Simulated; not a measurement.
# La2Ru4, PBE: a self-consistent calculation at fixed positions

Program: an electronic-structure code (development build), plane waves with its own PAW datasets. The cell is a known structure type with other elements put in, at an estimated volume. It was generated, and needn't be a real material.

## Input

Lengths are in Å, energies in eV and positions fractional. Keys for the starting density, mixing and convergence are left out.

```yaml
crystal:
  lattice:
    - [0.0, 3.88003, 3.88003]
    - [3.88003, 0.0, 3.88003]
    - [3.88003, 3.88003, 0.0]
  atoms:
    - { symbol: La, position: [0.0, 0.0, 0.0] }
    - { symbol: La, position: [0.25, 0.25, 0.25] }
    - { symbol: Ru, position: [0.625, 0.625, 0.625] }
    - { symbol: Ru, position: [0.125, 0.625, 0.625] }
    - { symbol: Ru, position: [0.625, 0.625, 0.125] }
    - { symbol: Ru, position: [0.625, 0.125, 0.625] }
kpoints:
  mp_grid: { grid: [4, 4, 4], shift: [0.0, 0.0, 0.0] }
magnetization:
  spin_polarized: false
scf:
  occupations: { method: gaussian, width: 0.0973 }
  lower_state_search: "off"
hamiltonian:
  pseudopotentials: { kind: paw }
  xc: pbe
basis:
  ecutwfc: 420
```

## Result

- Free energy: -36015.3651 eV per cell, -6002.5608 eV per atom (its zero depends on the PAW datasets)
- Energy extrapolated to zero smearing: -36015.3350 eV per cell
- Valence electrons: 86
- k-points at the start of the run: 8
- Spin: not polarised

Electrons near each atom are the smooth valence density's integral over a sphere (radii in Å: La 1.40, Ru 1.40). The spheres may overlap, only waves up to 11 Å⁻¹ are summed, and the values aren't ionic charges.

| Atom | Electrons |
|---|---|
| La 1 | 8.37 |
| La 2 | 8.37 |
| Ru 3 | 15.13 |
| Ru 4 | 15.13 |
| Ru 5 | 15.13 |
| Ru 6 | 15.13 |

Long-wave Fourier components of the smooth valence density, as its integral over the cell times exp(-iG·r), in electrons:

| h k l | d, Å | Re | Im |
|---|---|---|---|
| 0 0 1 | 4.480 | -11.1 | 11.1 |
| 0 1 0 | 4.480 | -11.1 | 11.1 |
| 1 0 0 | 4.480 | -11.1 | 11.1 |
| 1 1 1 | 4.480 | -11.1 | -11.1 |
| 1 2 1 | 2.744 | 6.60 | 0.00 |
| 2 1 1 | 2.744 | 6.60 | 0.00 |
| 0 1 -1 | 2.744 | 6.60 | 0.00 |
| 1 0 -1 | 2.744 | 6.60 | 0.00 |
| 1 1 2 | 2.744 | 6.60 | 0.00 |
| 1 -1 0 | 2.744 | 6.60 | 0.00 |
| 0 1 2 | 2.340 | 12.7 | 12.7 |
| 0 2 1 | 2.340 | 12.7 | 12.7 |
| 1 0 2 | 2.340 | 12.7 | 12.7 |
| 1 1 -1 | 2.340 | 12.7 | -12.7 |

This state isn't known to be the ground state.
